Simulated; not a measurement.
# Na2Cr2As2, HSE06: a self-consistent calculation at fixed positions

Program: an electronic-structure code (development build), plane waves with its own PAW datasets. The cell is a known structure type with other elements put in, at an estimated volume. It was generated, and needn't be a real material.

## Input

Lengths are in Å, energies in eV and positions fractional. Keys for the starting density, mixing and convergence are left out.

```yaml
crystal:
  lattice:
    - [3.932675, 0.0, 0.0]
    - [-1.966338, 3.4058, 0.0]
    - [0.0, 0.0, 9.211932]
  atoms:
    - { symbol: Na, position: [0.0, 0.0, 0.0] }
    - { symbol: Na, position: [0.0, 0.0, 0.5] }
    - { symbol: Cr, position: [0.3333, 0.6667, 0.75] }
    - { symbol: Cr, position: [0.6666, 0.3333, 0.25] }
    - { symbol: As, position: [0.3333, 0.6667, 0.25] }
    - { symbol: As, position: [0.6666, 0.3333, 0.75] }
kpoints:
  mp_grid: { grid: [4, 4, 1], shift: [0, 0, 0] }
magnetization:
  spin_polarized: false
scf:
  occupations: { method: fermi_dirac }
hamiltonian:
  pseudopotentials: { kind: paw }
  xc: hse06
basis:
  ecutwfc: 420
```

## Result

The hybrid ran on the mesh above. Its free energy and density were then corrected to a 5×5×2 mesh, by adding the change that a PBE run showed between the two meshes.

- Free energy: -19435.8935 eV per cell, -3239.3156 eV per atom (its zero depends on the PAW datasets)
- Valence electrons: 76
- k-points at the start of the run: 7
- Spin: not polarised

Electrons near each atom are the smooth valence density's integral over a sphere (radii in Å: Na 1.40, Cr 1.40, As 1.40). The spheres may overlap, only waves up to 11 Å⁻¹ are summed, and the values aren't ionic charges.

| Atom | Electrons |
|---|---|
| Na 1 | 8.30 |
| Na 2 | 8.30 |
| Cr 3 | 13.60 |
| Cr 4 | 13.60 |
| As 5 | 14.52 |
| As 6 | 14.52 |

Long-wave Fourier components of the smooth valence density, as its integral over the cell times exp(-iG·r), in electrons:

| h k l | d, Å | Re | Im |
|---|---|---|---|
| 0 0 2 | 4.606 | -32.8 | 0.00 |
| 0 1 0 | 3.406 | -7.08 | 0.00 |
| 1 -1 0 | 3.406 | -7.09 | -0.01 |
| 1 0 0 | 3.406 | -7.09 | -0.01 |
| 0 1 1 | 3.195 | 1.27 | 0.00 |
| 0 1 -1 | 3.195 | -1.27 | 0.00 |
| 1 -1 1 | 3.195 | 1.27 | 0.00 |
| 1 -1 -1 | 3.195 | -1.27 | 0.00 |
| 1 0 1 | 3.195 | -1.27 | 0.00 |
| 1 0 -1 | 3.195 | 1.27 | 0.00 |
| 0 1 2 | 2.739 | 31.0 | 0.00 |
| 0 1 -2 | 2.739 | 31.0 | 0.00 |
| 1 -1 2 | 2.739 | 31.0 | 0.01 |
| 1 -1 -2 | 2.739 | 31.0 | 0.01 |

This state isn't known to be the ground state.
